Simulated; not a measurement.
# In2Br6, PBE0: a self-consistent calculation at fixed positions

Program: an electronic-structure code (development build), plane waves with its own PAW datasets. The cell is strained, with displaced atoms. It was generated, and needn't be a real material.

## Input

Lengths are in Å, energies in eV and positions fractional. Keys for the starting density, mixing and convergence are left out.

```yaml
crystal:
  lattice:
    - [6.61993, -0.057971, -0.080305]
    - [3.360736, -5.740655, -0.146047]
    - [2.225719, -0.132937, -6.306981]
  atoms:
    - { symbol: In, position: [0.145327, 0.667557, 0.012594] }
    - { symbol: In, position: [0.855855, 0.30015, 0.000209] }
    - { symbol: Br, position: [0.231843, 0.986812, 0.747211] }
    - { symbol: Br, position: [0.776792, 0.032339, 0.242498] }
    - { symbol: Br, position: [0.883825, 0.677306, 0.757715] }
    - { symbol: Br, position: [0.426235, 0.636193, 0.251616] }
    - { symbol: Br, position: [0.100495, 0.347887, 0.238271] }
    - { symbol: Br, position: [0.586086, 0.346086, 0.747756] }
kpoints:
  mp_grid: { grid: [2, 2, 2], shift: [0, 0, 0] }
magnetization:
  spin_polarized: false
scf:
  occupations: { method: cold, width: 0.0983 }
hamiltonian:
  pseudopotentials: { kind: paw }
  xc: pbe0
basis:
  ecutwfc: 420
```

## Result

The hybrid ran on the mesh above. Its free energy and density were then corrected to a 4×3×3 mesh, by adding the change that a PBE run showed between the two meshes.

- Free energy: -27917.8019 eV per cell, -3489.7252 eV per atom (its zero depends on the PAW datasets)
- Valence electrons: 68
- k-points at the start of the run: 8
- Spin: not polarised

Electrons near each atom are the smooth valence density's integral over a sphere (radii in Å: In 1.40, Br 1.40). The spheres may overlap, only waves up to 11 Å⁻¹ are summed, and the values aren't ionic charges.

| Atom | Electrons |
|---|---|
| In 1 | 11.37 |
| In 2 | 11.50 |
| Br 3 | 6.13 |
| Br 4 | 6.27 |
| Br 5 | 6.07 |
| Br 6 | 6.10 |
| Br 7 | 6.16 |
| Br 8 | 6.10 |

Long-wave Fourier components of the smooth valence density, as the integral over the cell of the density times exp(-iG·r), in electrons:

| h k l | d, Å | Re | Im |
|---|---|---|---|
| 0 0 1 | 6.276 | 22.8 | -0.79 |
| 0 1 0 | 5.708 | -10.2 | -1.43 |
| 1 1 0 | 5.469 | 12.7 | 1.17 |
| 1 0 0 | 5.449 | 13.2 | 0.68 |
| 1 1 1 | 4.989 | 11.7 | 0.01 |
| 1 0 1 | 4.854 | 10.9 | -0.59 |
| 0 1 1 | 4.301 | -8.80 | 0.57 |
| 0 1 -1 | 4.149 | -6.30 | -2.35 |
| 1 0 -1 | 3.635 | 12.4 | 0.89 |
| 1 1 -1 | 3.593 | 5.34 | 1.85 |
| 2 1 1 | 3.268 | 19.6 | 0.70 |
| 1 2 0 | 3.252 | -13.2 | -3.83 |
| 1 -1 0 | 3.239 | -13.4 | 1.63 |
| 1 1 2 | 3.200 | 6.76 | 0.02 |

This state isn't known to be the ground state.
